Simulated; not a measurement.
# Co2Sb2S2, PBE: a self-consistent calculation at fixed positions

Program: an electronic-structure code (development build), plane waves with its own PAW datasets. The cell is strained, with displaced atoms. It was generated, and needn't be a real material.

## Input

Lengths are in Å, energies in eV and positions fractional. Keys for the starting density, mixing and convergence are left out.

```yaml
crystal:
  lattice:
    - [4.833872, 0.017144, 0.031585]
    - [0.020588, 5.742545, -0.035056]
    - [0.023385, -0.021613, 3.591636]
  atoms:
    - { symbol: Co, position: [0.276552, 0.991384, 0.009565] }
    - { symbol: Co, position: [0.710769, 0.481887, 0.492182] }
    - { symbol: Sb, position: [0.040439, 0.360742, 0.971612] }
    - { symbol: Sb, position: [0.949732, 0.889871, 0.528907] }
    - { symbol: S, position: [0.457278, 0.640046, 0.021331] }
    - { symbol: S, position: [0.542085, 0.159966, 0.476628] }
kpoints:
  mp_grid: { grid: [4, 3, 5], shift: [0.5, 0.0, 0.5] }
magnetization:
  spin_polarized: true
  magnetic_field: -53.29
scf:
  occupations: { method: fermi_dirac }
hamiltonian:
  pseudopotentials: { kind: paw }
  xc: pbe
basis:
  ecutwfc: 420
```

## Result

- Free energy: -25026.9639 eV per cell, -4171.1607 eV per atom (its zero depends on the PAW datasets)
- Energy extrapolated to zero smearing: -25026.9370 eV per cell
- Valence electrons: 76
- k-points at the start of the run: 30
- Spin: collinear, with every site's spin moment under 0.01 μB

Electrons near each atom are the smooth valence density's integral over a sphere (radii in Å: Co 1.39, Sb 1.40, S 1.32). The spheres may overlap, only waves up to 11 Å⁻¹ are summed, and the values aren't ionic charges.

| Atom | Electrons |
|---|---|
| Co 1 | 17.25 |
| Co 2 | 17.37 |
| Sb 3 | 13.27 |
| Sb 4 | 13.25 |
| S 5 | 5.47 |
| S 6 | 5.64 |

Long-wave Fourier components of the smooth valence density, as its integral over the cell times exp(-iG·r), in electrons:

| h k l | d, Å | Re | Im |
|---|---|---|---|
| 0 1 0 | 5.742 | 1.21 | -2.90 |
| 1 0 0 | 4.833 | 8.23 | 0.43 |
| 1 1 0 | 3.711 | 2.28 | -22.8 |
| 1 -1 0 | 3.685 | 2.82 | -21.0 |
| 0 0 1 | 3.591 | 0.01 | 1.16 |
| 0 1 -1 | 3.062 | 9.72 | -6.13 |
| 0 1 1 | 3.028 | 9.94 | -5.92 |
| 1 0 1 | 2.901 | 0.91 | -26.5 |
| 0 2 0 | 2.871 | 22.9 | 16.4 |
| 1 0 -1 | 2.865 | 1.36 | -33.9 |
| 1 -1 1 | 2.595 | -14.1 | 13.8 |
| 1 1 1 | 2.583 | -14.9 | -15.0 |
| 1 1 -1 | 2.578 | -12.0 | -13.8 |
| 1 -1 -1 | 2.549 | -10.1 | 11.7 |

This state isn't known to be the ground state.
